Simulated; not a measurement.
# Ti2Gd2Si2, PBE +U: a self-consistent calculation at fixed positions

Program: an electronic-structure code (development build), plane waves with its own PAW datasets. The cell matches entry 1521559 of the Crystallography Open Database, at 0.966 times its volume per atom.

## Input

Lengths are in Å, energies in eV and positions fractional. Keys for the starting density, mixing and convergence are left out.

```yaml
crystal:
  lattice:
    - [3.99891348, 0.0, 0.0]
    - [0.0, 3.99891348, 0.0]
    - [0.0, 0.0, 7.55108724]
  atoms:
    - { symbol: Ti, position: [0.75, 0.25, 0.0], spin: 1.0 }
    - { symbol: Ti, position: [0.25, 0.75, 0.0], spin: 1.0 }
    - { symbol: Gd, position: [0.25, 0.25, 0.651], spin: 7.0 }
    - { symbol: Gd, position: [0.75, 0.75, 0.349], spin: 7.0 }
    - { symbol: Si, position: [0.25, 0.25, 0.244] }
    - { symbol: Si, position: [0.75, 0.75, 0.756] }
kpoints:
  mp_grid: { grid: [5, 5, 3], shift: [0.0, 0.0, 0.0] }
magnetization:
  spin_polarized: true
scf:
  occupations: { method: fermi_dirac }
  lower_state_search: full
hamiltonian:
  pseudopotentials: { kind: paw }
  xc: pbe
  hubbard:
    projectors: all-electron-ortho-atomic
    sites:
      - { species: Gd, l: f, u: 3.39, j: 0.86 }
      - { species: Ti, l: d, u: 7.05, j: 0.44 }
basis:
  ecutwfc: 420
```

## Result

- Free energy: -24929.3315 eV per cell, -4154.8886 eV per atom (its zero depends on the PAW datasets)
- Energy extrapolated to zero smearing: -24929.3059 eV per cell
- Valence electrons: 68
- k-points at the start of the run: 38 (the crystal's symmetry wasn't imposed)
- Spin: collinear
- Total spin moment of the cell: about 15.9 μB

Electrons near each atom are the smooth valence density's integral over a sphere (radii in Å: Ti 1.40, Gd 1.40, Si 1.40). The spheres may overlap, only waves up to 11 Å⁻¹ are summed, and the values aren't ionic charges. The spin moments are the program's own, from other spheres that don't overlap.

| Atom | Electrons | Spin moment, μB |
|---|---|---|
| Ti 1 | 11.00 | 1.71 |
| Ti 2 | 10.91 | -1.42 |
| Gd 3 | 15.81 | 7.25 |
| Gd 4 | 15.81 | 7.25 |
| Si 5 | 3.57 | -0.11 |
| Si 6 | 3.57 | -0.11 |

Long-wave Fourier components of the smooth valence density, as its integral over the cell times exp(-iG·r), in electrons:

| h k l | d, Å | Re | Im |
|---|---|---|---|
| 0 0 1 | 7.551 | 3.17 | 0.00 |
| 0 1 0 | 3.999 | 0.00 | -0.08 |
| 1 0 0 | 3.999 | 0.00 | 0.08 |
| 0 0 2 | 3.776 | 5.22 | 0.00 |
| 0 1 1 | 3.534 | 15.8 | -0.04 |
| 0 1 -1 | 3.534 | -15.8 | -0.04 |
| 1 0 1 | 3.534 | 15.8 | 0.04 |
| 1 0 -1 | 3.534 | -15.8 | 0.04 |
| 1 1 0 | 2.828 | -7.56 | 0.00 |
| 1 -1 0 | 2.828 | 7.56 | 0.00 |
| 0 1 2 | 2.745 | -18.3 | -0.07 |
| 0 1 -2 | 2.745 | 18.3 | -0.07 |
| 1 0 2 | 2.745 | -18.3 | 0.07 |
| 1 0 -2 | 2.745 | 18.3 | 0.07 |

This state isn't known to be the ground state.
